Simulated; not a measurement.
# F5SPdCs2, r2SCAN: a self-consistent calculation at fixed positions

Program: an electronic-structure code (development build), plane waves with its own PAW datasets. The cell is a crystal's, with a point defect. It was generated, and needn't be a real material.

## Input

Lengths are in Å, energies in eV and positions fractional. Keys for the starting density, mixing and convergence are left out.

```yaml
crystal:
  lattice:
    - [0.003135, 4.752294, 4.700025]
    - [4.55054, 0.141174, 4.561986]
    - [4.648227, 4.711942, 0.043488]
  atoms:
    - { symbol: F, position: [0.766204, 0.243596, 0.197768] }
    - { symbol: F, position: [0.183846, 0.80299, 0.224526] }
    - { symbol: F, position: [0.229022, 0.776561, 0.811975] }
    - { symbol: F, position: [0.72371, 0.246304, 0.800021] }
    - { symbol: F, position: [0.205743, 0.216157, 0.784883] }
    - { symbol: S, position: [0.788008, 0.784619, 0.185945] }
    - { symbol: Pd, position: [0.97721, 0.013231, 0.984789] }
    - { symbol: Cs, position: [0.259611, 0.254081, 0.258842] }
    - { symbol: Cs, position: [0.760277, 0.746984, 0.767167] }
kpoints:
  mp_grid: { grid: [4, 4, 4], shift: [0.5, 0.0, 0.5] }
magnetization:
  spin_polarized: false
scf:
  occupations: { method: fermi_dirac }
  lower_state_search: "off"
hamiltonian:
  pseudopotentials: { kind: paw }
  xc: r2scan
basis:
  ecutwfc: 500
```

## Result

- Free energy: -23312.8185 eV per cell, -2590.3132 eV per atom (its zero depends on the PAW datasets)
- Energy extrapolated to zero smearing: -23312.7246 eV per cell
- Valence electrons: 77
- k-points at the start of the run: 32
- Spin: not polarised

Electrons near each atom are the smooth valence density's integral over a sphere (radii in Å: F 0.96, S 1.32, Pd 1.40, Cs 1.40). The spheres may overlap, only waves up to 11 Å⁻¹ are summed, and the values aren't ionic charges.

| Atom | Electrons |
|---|---|
| F 1 | 6.65 |
| F 2 | 6.63 |
| F 3 | 6.69 |
| F 4 | 6.64 |
| F 5 | 6.71 |
| S 6 | 5.75 |
| Pd 7 | 17.96 |
| Cs 8 | 6.69 |
| Cs 9 | 6.69 |

Long-wave Fourier components of the smooth valence density, as its integral over the cell times exp(-iG·r), in electrons:

| h k l | d, Å | Re | Im |
|---|---|---|---|
| 1 1 1 | 5.407 | 23.8 | 0.36 |
| 1 0 0 | 5.404 | 21.0 | 0.80 |
| 0 0 1 | 5.342 | 26.3 | 3.22 |
| 0 1 0 | 5.193 | 20.7 | -3.71 |
| 1 0 1 | 4.658 | 14.6 | 3.30 |
| 1 1 0 | 4.606 | 19.5 | 1.63 |
| 0 1 1 | 4.596 | 15.2 | -0.05 |
| 2 1 1 | 3.342 | 11.7 | -4.43 |
| 1 1 2 | 3.309 | 8.13 | 3.87 |
| 1 0 -1 | 3.288 | 12.1 | 3.52 |
| 1 -1 0 | 3.236 | 6.26 | -2.95 |
| 1 2 1 | 3.220 | 11.9 | -1.55 |
| 0 1 -1 | 3.212 | 11.6 | -1.71 |
| 2 1 2 | 2.846 | 12.2 | -0.59 |

This state isn't known to be the ground state.
